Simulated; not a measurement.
# Na2Zr2O6, a composed functional: a self-consistent calculation at fixed positions

Program: an electronic-structure code (development build), plane waves with its own PAW datasets. The cell is a known structure type with other elements put in, at an estimated volume. It was generated, and needn't be a real material.

## Input

Lengths are in Å, energies in eV and positions fractional. Keys for the starting density, mixing and convergence are left out.

```yaml
crystal:
  lattice:
    - [2.483294, 4.301191, 0.0]
    - [-2.483294, 4.301191, 0.0]
    - [0.0, -2.867458, 4.975649]
  atoms:
    - { symbol: Na, position: [0.6391, 0.6391, 0.9173] }
    - { symbol: Na, position: [0.3609, 0.3609, 0.0827] }
    - { symbol: Zr, position: [0.83904, 0.83904, 0.51712] }
    - { symbol: Zr, position: [0.16096, 0.16096, 0.48288] }
    - { symbol: O, position: [0.8099, 0.0413, 0.2914] }
    - { symbol: O, position: [0.4402, 0.8099, 0.2914] }
    - { symbol: O, position: [0.0413, 0.4402, 0.2914] }
    - { symbol: O, position: [0.1901, 0.9587, 0.7086] }
    - { symbol: O, position: [0.5598, 0.1901, 0.7086] }
    - { symbol: O, position: [0.9587, 0.5598, 0.7086] }
kpoints:
  mp_grid: { grid: [4, 4, 4], shift: [0.0, 0.0, 0.5] }
magnetization:
  spin_polarized: false
scf:
  occupations: { method: fermi_dirac }
  lower_state_search: "off"
hamiltonian:
  pseudopotentials: { kind: paw }
  xc: { exchange: { b88: 0.69, rpbe: 0.31 }, correlation: lyp }
basis:
  ecutwfc: 420
```

## Result

- Free energy: -14784.4901 eV per cell, -1478.4490 eV per atom (its zero depends on the PAW datasets)
- Energy extrapolated to zero smearing: -14784.3085 eV per cell
- Valence electrons: 78
- k-points at the start of the run: 12
- Spin: not polarised

Electrons near each atom are the smooth valence density's integral over a sphere (radii in Å: Na 1.40, Zr 1.40, O 0.95). The spheres may overlap, only waves up to 11 Å⁻¹ are summed, and the values aren't ionic charges.

| Atom | Electrons |
|---|---|
| Na 1 | 8.68 |
| Na 2 | 8.68 |
| Zr 3 | 12.50 |
| Zr 4 | 12.50 |
| O 5 | 5.92 |
| O 6 | 5.92 |
| O 7 | 5.92 |
| O 8 | 5.92 |
| O 9 | 5.92 |
| O 10 | 5.92 |

Long-wave Fourier components of the smooth valence density, as its integral over the cell times exp(-iG·r), in electrons:

| h k l | d, Å | Re | Im |
|---|---|---|---|
| 0 0 1 | 4.976 | -12.5 | 0.00 |
| 0 1 0 | 4.133 | 3.10 | 0.00 |
| 1 1 -1 | 4.133 | 3.10 | 0.00 |
| 1 0 0 | 4.133 | 3.10 | 0.00 |
| 0 1 -1 | 3.727 | -13.0 | 0.00 |
| 1 1 0 | 3.727 | -13.0 | 0.00 |
| 1 0 -1 | 3.727 | -13.0 | 0.00 |
| 0 1 1 | 2.819 | -17.4 | 0.00 |
| 1 1 -2 | 2.819 | -17.4 | 0.00 |
| 1 0 1 | 2.819 | -17.4 | 0.00 |
| 0 0 2 | 2.488 | -4.99 | 0.00 |
| 1 2 -1 | 2.483 | 10.8 | 0.00 |
| 1 -1 0 | 2.483 | 10.8 | 0.00 |
| 2 1 -1 | 2.483 | 10.8 | 0.00 |

This state isn't known to be the ground state.
